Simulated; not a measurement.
# Pt10Ce2, PBE: a self-consistent calculation at fixed positions

Program: an electronic-structure code (development build), plane waves with its own PAW datasets. The cell matches entry 1523961 of the Crystallography Open Database, at 1.038 times its volume per atom.

## Input

Lengths are in Å, energies in eV and positions fractional. Keys for the starting density, mixing and convergence are left out.

```yaml
crystal:
  lattice:
    - [2.71622887, 4.70465016, 0.0]
    - [-2.71622887, 4.70465016, 4.4340601]
    - [5.43245774, 0.0, 4.4340601]
  atoms:
    - { symbol: Pt, position: [0.0, 0.0, 0.5] }
    - { symbol: Pt, position: [0.5, 0.5, 0.0] }
    - { symbol: Pt, position: [0.25, 0.25, 0.25] }
    - { symbol: Pt, position: [0.75, 0.75, 0.75] }
    - { symbol: Pt, position: [0.0, 0.5, 0.0] }
    - { symbol: Pt, position: [0.5, 0.0, 0.5] }
    - { symbol: Ce, position: [0.0, 0.0, 0.0] }
    - { symbol: Ce, position: [0.5, 0.5, 0.5] }
    - { symbol: Pt, position: [0.0, 0.6667, 0.3333] }
    - { symbol: Pt, position: [0.5, 0.1667, 0.8333] }
    - { symbol: Pt, position: [0.49995, 0.83335, 0.16665] }
    - { symbol: Pt, position: [0.99995, 0.33335, 0.66665] }
kpoints:
  mp_grid: { grid: [4, 3, 3], shift: [0.5, 0.0, 0.0] }
magnetization:
  spin_polarized: true
scf:
  occupations: { method: fermi_dirac }
hamiltonian:
  pseudopotentials: { kind: paw }
  xc: pbe
basis:
  ecutwfc: 420
```

## Result

- Free energy: -138390.0343 eV per cell, -11532.5029 eV per atom (its zero depends on the PAW datasets)
- Energy extrapolated to zero smearing: -138389.7175 eV per cell
- Valence electrons: 204
- k-points at the start of the run: 18
- Spin: collinear

Electrons near each atom are the smooth valence density's integral over a sphere (radii in Å: Pt 1.40, Ce 1.40). The spheres may overlap, only waves up to 11 Å⁻¹ are summed, and the values aren't ionic charges. The spin moments are the program's own, from other spheres that don't overlap.

| Atom | Electrons | Spin moment, μB |
|---|---|---|
| Pt 1 | 17.07 | 0.01 |
| Pt 2 | 17.07 | 0.01 |
| Pt 3 | 17.08 | 0.01 |
| Pt 4 | 17.08 | 0.01 |
| Pt 5 | 17.07 | 0.01 |
| Pt 6 | 17.07 | 0.01 |
| Ce 7 | 9.22 | -0.57 |
| Ce 8 | 9.22 | -0.57 |
| Pt 9 | 17.06 | 0.03 |
| Pt 10 | 17.06 | 0.03 |
| Pt 11 | 17.06 | 0.03 |
| Pt 12 | 17.06 | 0.03 |

Long-wave Fourier components of the smooth valence density, as its integral over the cell times exp(-iG·r), in electrons:

| h k l | d, Å | Re | Im |
|---|---|---|---|
| 1 1 0 | 4.705 | -42.4 | 0.00 |
| 0 1 -1 | 4.705 | -42.4 | 0.01 |
| 1 0 1 | 4.705 | -42.4 | -0.01 |
| 0 1 1 | 4.434 | -13.2 | 0.00 |
| 1 0 -1 | 3.227 | 10.2 | 0.00 |
| 1 2 1 | 3.227 | 10.2 | 0.00 |
| 0 0 2 | 3.227 | 10.1 | -0.01 |
| 1 -1 0 | 3.227 | 10.1 | -0.01 |
| 0 2 0 | 3.227 | 10.1 | 0.01 |
| 1 1 2 | 3.227 | 10.2 | -0.01 |
| 1 2 -1 | 2.716 | 26.7 | -0.01 |
| 2 1 1 | 2.716 | 26.7 | 0.01 |
| 1 -1 2 | 2.716 | 26.7 | 0.02 |
| 2 2 0 | 2.352 | 37.9 | 0.00 |

This state isn't known to be the ground state. An open f shell has many self-consistent states, and a run often ends in a higher one.
